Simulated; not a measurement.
# Sc, PBE: a self-consistent calculation at fixed positions

Program: an electronic-structure code (development build), plane waves with its own PAW datasets. The cell is a known structure type with other elements put in, at an estimated volume. It was generated, and needn't be a real material.

## Input

Lengths are in Å, energies in eV and positions fractional. Keys for the starting density, mixing and convergence are left out.

```yaml
crystal:
  lattice:
    - [-1.820734, 1.820734, 1.820734]
    - [1.820734, -1.820734, 1.820734]
    - [1.820734, 1.820734, -1.820734]
  atoms:
    - { symbol: Sc, position: [0.0, 0.0, 0.0] }
kpoints:
  mp_grid: { grid: [7, 7, 7], shift: [0.5, 0.5, 0.5] }
magnetization:
  spin_polarized: false
scf:
  occupations: { method: fermi_dirac }
  lower_state_search: "off"
hamiltonian:
  pseudopotentials: { kind: paw }
  xc: pbe
basis:
  ecutwfc: 420
```

## Result

- Free energy: -2135.7390 eV per cell, -2135.7390 eV per atom (its zero depends on the PAW datasets)
- Energy extrapolated to zero smearing: -2135.6975 eV per cell
- Valence electrons: 11
- k-points at the start of the run: 20
- Spin: not polarised

Electrons near each atom are the smooth valence density's integral over a sphere (radii in Å: Sc 1.40). The spheres may overlap, only waves up to 11 Å⁻¹ are summed, and the values aren't ionic charges.

| Atom | Electrons |
|---|---|
| Sc 1 | 9.49 |

Long-wave Fourier components of the smooth valence density, as its integral over the cell times exp(-iG·r), in electrons:

| h k l | d, Å | Re | Im |
|---|---|---|---|
| 0 0 1 | 2.575 | 5.44 | 0.00 |
| 0 1 0 | 2.575 | 5.44 | 0.00 |
| 0 1 -1 | 2.575 | 5.44 | 0.00 |
| 1 0 0 | 2.575 | 5.44 | 0.00 |
| 1 0 -1 | 2.575 | 5.44 | 0.00 |
| 1 -1 0 | 2.575 | 5.44 | 0.00 |
| 1 -1 -1 | 1.821 | 3.65 | 0.00 |
| 1 1 -1 | 1.821 | 3.65 | 0.00 |
| 1 -1 1 | 1.821 | 3.65 | 0.00 |
| 0 1 1 | 1.487 | 2.35 | 0.00 |
| 0 1 -2 | 1.487 | 2.35 | 0.00 |
| 0 2 -1 | 1.487 | 2.35 | 0.00 |
| 1 0 1 | 1.487 | 2.35 | 0.00 |
| 1 0 -2 | 1.487 | 2.35 | 0.00 |

This state isn't known to be the ground state.
